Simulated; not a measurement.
# Mn2Sn2Rh2, a composed functional: a self-consistent calculation at fixed positions

Program: an electronic-structure code (development build), plane waves with its own PAW datasets. The cell is disordered. It was generated, and needn't be a real material.

## Input

Lengths are in Å, energies in eV and positions fractional. Keys for the starting density, mixing and convergence are left out.

```yaml
crystal:
  lattice:
    - [4.990348, -1.03867, 0.356253]
    - [0.845935, 5.469691, -0.295508]
    - [-0.478199, -1.143679, 4.589704]
  atoms:
    - { symbol: Mn, position: [0.235916, 0.995233, 0.435215] }
    - { symbol: Mn, position: [0.215528, 0.272618, 0.035782] }
    - { symbol: Sn, position: [0.720923, 0.79127, 0.26037] }
    - { symbol: Sn, position: [0.972436, 0.688272, 0.724714] }
    - { symbol: Rh, position: [0.461648, 0.49698, 0.577979] }
    - { symbol: Rh, position: [0.714763, 0.161747, 0.809325] }
kpoints:
  mp_grid: { grid: [4, 4, 4], shift: [0.5, 0.5, 0.5] }
magnetization:
  spin_polarized: false
scf:
  occupations: { method: fermi_dirac }
  lower_state_search: "off"
hamiltonian:
  pseudopotentials: { kind: paw }
  xc:
    exchange: { pbe: { weight: 1.0, kappa: 0.602, mu: 0.1735 } }
    correlation: lyp
basis:
  ecutwfc: 420
```

## Result

- Free energy: -32438.1505 eV per cell, -5406.3584 eV per atom (its zero depends on the PAW datasets)
- Energy extrapolated to zero smearing: -32437.9409 eV per cell
- Valence electrons: 92
- k-points at the start of the run: 32
- Spin: not polarised

Electrons near each atom are the smooth valence density's integral over a sphere (radii in Å: Mn 1.40, Sn 1.40, Rh 1.40). The spheres may overlap, only waves up to 11 Å⁻¹ are summed, and the values aren't ionic charges.

| Atom | Electrons |
|---|---|
| Mn 1 | 14.15 |
| Mn 2 | 14.02 |
| Sn 3 | 12.32 |
| Sn 4 | 12.32 |
| Rh 5 | 16.04 |
| Rh 6 | 15.97 |

Long-wave Fourier components of the smooth valence density, as its integral over the cell times exp(-iG·r), in electrons:

| h k l | d, Å | Re | Im |
|---|---|---|---|
| 0 1 0 | 5.273 | 3.06 | -3.67 |
| 1 0 0 | 5.102 | -4.16 | -2.11 |
| 0 0 1 | 4.529 | -8.87 | 11.4 |
| 0 1 -1 | 4.107 | -6.73 | -7.43 |
| 1 -1 0 | 3.766 | 18.7 | -6.02 |
| 1 1 0 | 3.574 | -3.76 | 8.02 |
| 1 0 1 | 3.389 | 0.40 | 7.11 |
| 1 0 -1 | 3.385 | 18.0 | 3.70 |
| 1 -1 1 | 3.267 | -0.67 | -3.14 |
| 1 1 -1 | 3.136 | 2.46 | -10.2 |
| 0 1 1 | 3.013 | 7.75 | -23.9 |
| 0 2 -1 | 2.656 | -43.7 | -0.81 |
| 0 2 0 | 2.636 | -5.82 | -6.44 |
| 1 -1 -1 | 2.628 | -6.50 | 26.3 |

This state isn't known to be the ground state.
